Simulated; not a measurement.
# Mn3Os3As3, a composed functional: a self-consistent calculation at fixed positions

Program: an electronic-structure code (development build), plane waves with its own PAW datasets. The cell is a known structure type with other elements put in, at an estimated volume. It was generated, and needn't be a real material.

## Input

Lengths are in Å, energies in eV and positions fractional. Keys for the starting density, mixing and convergence are left out.

```yaml
crystal:
  lattice:
    - [6.49854648, 0.0, 0.0]
    - [-3.24927324, 5.62790834, 0.0]
    - [0.0, 0.0, 3.60459652]
  atoms:
    - { symbol: Mn, position: [0.594, 0.0, 0.5] }
    - { symbol: Mn, position: [0.406, 0.406, 0.5] }
    - { symbol: Mn, position: [0.0, 0.594, 0.5] }
    - { symbol: Os, position: [0.257, 0.0, 0.0] }
    - { symbol: Os, position: [0.743, 0.743, 0.0] }
    - { symbol: Os, position: [0.0, 0.257, 0.0] }
    - { symbol: As, position: [0.0, 0.0, 0.5] }
    - { symbol: As, position: [0.3333, 0.6667, 0.0] }
    - { symbol: As, position: [0.6667, 0.3333, 0.0] }
kpoints:
  mp_grid: { grid: [3, 3, 5], shift: [0.0, 0.0, 0.0] }
magnetization:
  spin_polarized: false
scf:
  occupations: { method: fermi_dirac }
  lower_state_search: "off"
hamiltonian:
  pseudopotentials: { kind: paw }
  xc: { exchange: { b88: 0.46, rpw86: 0.54 }, correlation: vwn5 }
basis:
  ecutwfc: 420
```

## Result

- Free energy: -61164.2099 eV per cell, -6796.0233 eV per atom (its zero depends on the PAW datasets)
- Energy extrapolated to zero smearing: -61163.9561 eV per cell
- Valence electrons: 138
- k-points at the start of the run: 12
- Spin: not polarised

Electrons near each atom are the smooth valence density's integral over a sphere (radii in Å: Mn 1.40, Os 1.40, As 1.40). The spheres may overlap, only waves up to 11 Å⁻¹ are summed, and the values aren't ionic charges.

| Atom | Electrons |
|---|---|
| Mn 1 | 14.48 |
| Mn 2 | 14.48 |
| Mn 3 | 14.48 |
| Os 4 | 15.11 |
| Os 5 | 15.11 |
| Os 6 | 15.11 |
| As 7 | 15.02 |
| As 8 | 14.64 |
| As 9 | 14.64 |

Long-wave Fourier components of the smooth valence density, as its integral over the cell times exp(-iG·r), in electrons:

| h k l | d, Å | Re | Im |
|---|---|---|---|
| 0 1 0 | 5.628 | 3.45 | 0.00 |
| 1 0 0 | 5.628 | 3.45 | 0.00 |
| 1 -1 0 | 5.628 | 3.43 | 0.00 |
| 0 0 1 | 3.605 | 8.74 | 0.00 |
| 1 1 0 | 3.249 | 6.87 | 1.74 |
| 1 -2 0 | 3.249 | 6.87 | 1.74 |
| 2 -1 0 | 3.249 | 6.87 | -1.74 |
| 0 1 1 | 3.035 | -4.95 | 0.00 |
| 0 1 -1 | 3.035 | -4.95 | 0.00 |
| 1 0 1 | 3.035 | -4.95 | 0.00 |
| 1 0 -1 | 3.035 | -4.95 | 0.00 |
| 1 -1 1 | 3.035 | -4.96 | 0.00 |
| 1 -1 -1 | 3.035 | -4.96 | 0.00 |
| 0 2 0 | 2.814 | 9.14 | 0.00 |

This state isn't known to be the ground state.
